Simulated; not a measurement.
# Au4In2Lu2, a composed functional: a self-consistent calculation at fixed positions

Program: an electronic-structure code (development build), plane waves with its own PAW datasets. The cell is strained, with displaced atoms. It was generated, and needn't be a real material.

## Input

Lengths are in Å, energies in eV and positions fractional. Keys for the starting density, mixing and convergence are left out.

```yaml
crystal:
  lattice:
    - [-3.443267, 6.784285, 3.434843]
    - [3.497974, 0.029542, 3.430467]
    - [3.457763, 3.364515, 0.069752]
  atoms:
    - { symbol: Au, position: [0.102007, 0.37255, 0.227627] }
    - { symbol: Au, position: [0.609248, 0.839314, 0.252647] }
    - { symbol: Au, position: [0.333495, 0.145697, 0.782329] }
    - { symbol: Au, position: [0.896262, 0.606228, 0.741497] }
    - { symbol: In, position: [0.018841, 0.021848, 0.977683] }
    - { symbol: In, position: [0.514992, 0.496798, 0.967978] }
    - { symbol: Lu, position: [0.213733, 0.778802, 0.461309] }
    - { symbol: Lu, position: [0.752296, 0.19204, 0.545257] }
kpoints:
  mp_grid: { grid: [3, 5, 5], shift: [0.5, 0.5, 0.5] }
magnetization:
  spin_polarized: false
scf:
  occupations: { method: fermi_dirac }
  lower_state_search: "off"
hamiltonian:
  pseudopotentials: { kind: paw }
  xc: { exchange: { rpbe: 0.57, rpw86: 0.43 }, correlation: lyp }
basis:
  ecutwfc: 420
```

## Result

- Free energy: -93467.2816 eV per cell, -11683.4102 eV per atom (its zero depends on the PAW datasets)
- Energy extrapolated to zero smearing: -93467.2292 eV per cell
- Valence electrons: 152
- k-points at the start of the run: 38
- Spin: not polarised

Electrons near each atom are the smooth valence density's integral over a sphere (radii in Å: Au 1.40, In 1.40, Lu 1.40). The spheres may overlap, only waves up to 11 Å⁻¹ are summed, and the values aren't ionic charges.

| Atom | Electrons |
|---|---|
| Au 1 | 18.07 |
| Au 2 | 17.96 |
| Au 3 | 18.06 |
| Au 4 | 18.10 |
| In 5 | 11.77 |
| In 6 | 11.53 |
| Lu 7 | 23.17 |
| Lu 8 | 22.94 |

Long-wave Fourier components of the smooth valence density, as its integral over the cell times exp(-iG·r), in electrons:

| h k l | d, Å | Re | Im |
|---|---|---|---|
| 1 0 0 | 7.889 | 11.2 | -3.62 |
| 0 1 1 | 4.186 | 5.07 | -7.09 |
| 0 1 0 | 4.099 | 5.74 | -1.09 |
| 1 0 1 | 4.043 | -11.0 | -2.31 |
| 1 1 1 | 3.986 | -29.1 | -8.08 |
| 2 0 0 | 3.945 | -15.7 | -13.5 |
| 1 -1 0 | 3.939 | -16.0 | -0.14 |
| 0 0 1 | 3.879 | -15.8 | 3.69 |
| 1 -1 -1 | 3.464 | 3.64 | -4.17 |
| 1 1 0 | 3.396 | 1.10 | -3.25 |
| 2 0 1 | 3.370 | -1.29 | -3.54 |
| 2 1 1 | 3.148 | -10.9 | -6.76 |
| 2 -1 0 | 3.139 | -27.4 | -8.64 |
| 1 0 -1 | 3.103 | 1.28 | -6.15 |

This state isn't known to be the ground state.
